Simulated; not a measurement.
# SrPt3Ti2, a composed functional: a self-consistent calculation at fixed positions

Program: an electronic-structure code (development build), plane waves with its own PAW datasets. The cell is a known structure type with other elements put in, at an estimated volume. It was generated, and needn't be a real material.

## Input

Lengths are in Å, energies in eV and positions fractional. Keys for the starting density, mixing and convergence are left out.

```yaml
crystal:
  lattice:
    - [5.72157, 0.0, 0.0]
    - [-2.860785, 4.95503, 0.0]
    - [0.0, 0.0, 3.934242]
  atoms:
    - { symbol: Sr, position: [0.0, 0.0, 0.0] }
    - { symbol: Pt, position: [0.5, 0.0, 0.5] }
    - { symbol: Pt, position: [0.5, 0.5, 0.5] }
    - { symbol: Pt, position: [0.0, 0.5, 0.5] }
    - { symbol: Ti, position: [0.66667, 0.33333, 0.0], spin: 1.0 }
    - { symbol: Ti, position: [0.33333, 0.66667, 0.0], spin: 1.0 }
kpoints:
  mp_grid: { grid: [2, 2, 3], shift: [0, 0, 0] }
magnetization:
  spin_polarized: true
scf:
  occupations: { method: fermi_dirac }
hamiltonian:
  pseudopotentials: { kind: paw }
  xc: { exchange: pbe, correlation: pbe, exx: { coeff: 0.1 } }
basis:
  ecutwfc: 420
```

## Result

The hybrid ran on the mesh above. Its free energy and density were then corrected to a 4×4×5 mesh, by adding the change that a PBE run showed between the two meshes.

- Free energy: -46116.7347 eV per cell, -7686.1225 eV per atom (its zero depends on the PAW datasets)
- Valence electrons: 88
- k-points at the start of the run: 4
- Spin: collinear, with every site's spin moment under 0.01 μB

Electrons near each atom are the smooth valence density's integral over a sphere (radii in Å: Sr 1.40, Pt 1.40, Ti 1.40). The spheres may overlap, only waves up to 11 Å⁻¹ are summed, and the values aren't ionic charges.

| Atom | Electrons |
|---|---|
| Sr 1 | 8.09 |
| Pt 2 | 17.16 |
| Pt 3 | 17.16 |
| Pt 4 | 17.16 |
| Ti 5 | 11.23 |
| Ti 6 | 11.23 |

Long-wave Fourier components of the smooth valence density, as its integral over the cell times exp(-iG·r), in electrons:

| h k l | d, Å | Re | Im |
|---|---|---|---|
| 0 1 0 | 4.955 | -17.4 | 0.00 |
| 1 0 0 | 4.955 | -17.4 | 0.00 |
| 1 -1 0 | 4.955 | -17.4 | 0.00 |
| 0 0 1 | 3.934 | -16.3 | 0.00 |
| 0 1 1 | 3.081 | 8.42 | 0.00 |
| 0 1 -1 | 3.081 | 8.42 | 0.00 |
| 1 0 1 | 3.081 | 8.42 | 0.00 |
| 1 0 -1 | 3.081 | 8.42 | 0.00 |
| 1 -1 1 | 3.081 | 8.42 | 0.00 |
| 1 -1 -1 | 3.081 | 8.42 | 0.00 |
| 1 1 0 | 2.861 | 7.77 | 0.00 |
| 1 -2 0 | 2.861 | 7.77 | 0.00 |
| 2 -1 0 | 2.861 | 7.77 | 0.00 |
| 0 2 0 | 2.478 | 23.8 | 0.00 |

This state isn't known to be the ground state.
